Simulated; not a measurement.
# Na3F3O3Mo, r2SCAN: a self-consistent calculation at fixed positions

Program: an electronic-structure code (development build), plane waves with its own PAW datasets. The cell is strained, with displaced atoms. It was generated, and needn't be a real material.

## Input

Lengths are in Å, energies in eV and positions fractional. Keys for the starting density, mixing and convergence are left out.

```yaml
crystal:
  lattice:
    - [-0.005849, -3.194801, 4.629517]
    - [2.727551, -1.717295, -4.638953]
    - [5.804924, -0.02532, -0.024985]
  atoms:
    - { symbol: Na, position: [0.26307, 0.497005, 0.288926] }
    - { symbol: F, position: [0.826438, 0.97906, 0.673499] }
    - { symbol: F, position: [0.354001, 0.144423, 0.704609] }
    - { symbol: F, position: [0.168599, 0.480811, 0.71742] }
    - { symbol: O, position: [0.259066, 0.148211, 0.166873] }
    - { symbol: O, position: [0.666161, 0.969941, 0.14429] }
    - { symbol: O, position: [0.908749, 0.562399, 0.154338] }
    - { symbol: Mo, position: [0.996592, 0.973775, 0.00631] }
    - { symbol: Na, position: [0.708933, 0.441429, 0.850705] }
    - { symbol: Na, position: [0.54928, 0.02579, 0.438659] }
kpoints:
  mp_grid: { grid: [4, 5, 4], shift: [0.5, 0.5, 0.0] }
magnetization:
  spin_polarized: false
scf:
  occupations: { method: gaussian, width: 0.0158 }
  lower_state_search: "off"
hamiltonian:
  pseudopotentials: { kind: paw }
  xc: r2scan
basis:
  ecutwfc: 500
```

## Result

- Free energy: -13576.3992 eV per cell, -1357.6399 eV per atom (its zero depends on the PAW datasets)
- Energy extrapolated to zero smearing: -13576.3992 eV per cell
- Valence electrons: 80
- k-points at the start of the run: 40
- Spin: not polarised

Electrons near each atom are the smooth valence density's integral over a sphere (radii in Å: Na 1.40, F 0.96, O 0.95, Mo 1.40). The spheres may overlap, only waves up to 11 Å⁻¹ are summed, and the values aren't ionic charges.

| Atom | Electrons |
|---|---|
| Na 1 | 8.43 |
| F 2 | 6.74 |
| F 3 | 6.73 |
| F 4 | 6.74 |
| O 5 | 5.66 |
| O 6 | 5.63 |
| O 7 | 5.72 |
| Mo 8 | 13.11 |
| Na 9 | 8.44 |
| Na 10 | 8.68 |

Long-wave Fourier components of the smooth valence density, as its integral over the cell times exp(-iG·r), in electrons:

| h k l | d, Å | Re | Im |
|---|---|---|---|
| 0 0 1 | 4.796 | 8.98 | 0.10 |
| 1 -1 0 | 4.628 | 4.48 | 1.95 |
| 0 1 1 | 4.626 | 5.27 | 0.72 |
| 1 0 0 | 4.599 | 3.95 | -0.46 |
| 1 -1 -1 | 4.043 | 6.52 | -15.0 |
| 1 0 1 | 4.033 | 9.27 | 7.82 |
| 0 1 0 | 4.032 | 9.57 | -8.46 |
| 0 1 2 | 2.900 | 18.0 | -5.89 |
| 1 -1 1 | 2.897 | 16.5 | -6.70 |
| 1 0 -1 | 2.886 | 16.9 | 3.40 |
| 1 -2 -1 | 2.824 | 13.2 | -2.44 |
| 2 -1 0 | 2.812 | 15.6 | -3.72 |
| 1 1 1 | 2.808 | 12.6 | -2.11 |
| 1 0 2 | 2.480 | -1.27 | 1.61 |

This state isn't known to be the ground state.
